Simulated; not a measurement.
# P2CaZn2, PBE: a self-consistent calculation at fixed positions

Program: an electronic-structure code (development build), plane waves with its own PAW datasets. The cell is a known structure type with other elements put in, then strained and with its atoms displaced. It was generated, and needn't be a real material.

## Input

Lengths are in Å, energies in eV and positions fractional. Keys for the starting density, mixing and convergence are left out.

```yaml
crystal:
  lattice:
    - [4.182537, 0.027715, -0.008885]
    - [-2.067267, 3.562569, 0.080841]
    - [-0.014965, 0.148583, 6.876648]
  atoms:
    - { symbol: P, position: [0.314814, 0.655556, 0.259271] }
    - { symbol: P, position: [0.669583, 0.344301, 0.759355] }
    - { symbol: Ca, position: [0.022906, 0.996076, 0.989078] }
    - { symbol: Zn, position: [0.336812, 0.655974, 0.621155] }
    - { symbol: Zn, position: [0.660209, 0.389232, 0.361619] }
kpoints:
  mp_grid: { grid: [5, 5, 3], shift: [0.5, 0.0, 0.5] }
magnetization:
  spin_polarized: false
scf:
  occupations: { method: fermi_dirac }
  lower_state_search: "off"
hamiltonian:
  pseudopotentials: { kind: paw }
  xc: pbe
basis:
  ecutwfc: 420
```

## Result

- Free energy: -9969.4770 eV per cell, -1993.8954 eV per atom (its zero depends on the PAW datasets)
- Energy extrapolated to zero smearing: -9969.4769 eV per cell
- Valence electrons: 44
- k-points at the start of the run: 38
- Spin: not polarised

Electrons near each atom are the smooth valence density's integral over a sphere (radii in Å: P 1.39, Ca 1.40, Zn 1.40). The spheres may overlap, only waves up to 11 Å⁻¹ are summed, and the values aren't ionic charges.

| Atom | Electrons |
|---|---|
| P 1 | 4.60 |
| P 2 | 4.54 |
| Ca 3 | 8.46 |
| Zn 4 | 11.20 |
| Zn 5 | 11.25 |

Long-wave Fourier components of the smooth valence density, as its integral over the cell times exp(-iG·r), in electrons:

| h k l | d, Å | Re | Im |
|---|---|---|---|
| 0 0 1 | 6.872 | -6.48 | -0.20 |
| 1 0 0 | 3.631 | -5.62 | -1.14 |
| 1 -1 0 | 3.589 | -1.29 | -1.98 |
| 0 1 0 | 3.574 | -8.55 | 1.88 |
| 0 0 2 | 3.436 | 0.39 | 1.30 |
| 1 0 1 | 3.234 | 19.2 | 0.68 |
| 0 1 1 | 3.228 | 7.95 | 0.46 |
| 1 -1 -1 | 3.215 | 17.5 | -0.32 |
| 1 0 -1 | 3.187 | 4.93 | -0.63 |
| 1 -1 1 | 3.148 | 0.69 | -2.43 |
| 0 1 -1 | 3.116 | 19.3 | -3.80 |
| 0 1 2 | 2.532 | 17.9 | 0.21 |
| 1 0 2 | 2.518 | -6.54 | -1.55 |
| 1 -1 -2 | 2.514 | -8.62 | -1.88 |

This state isn't known to be the ground state.
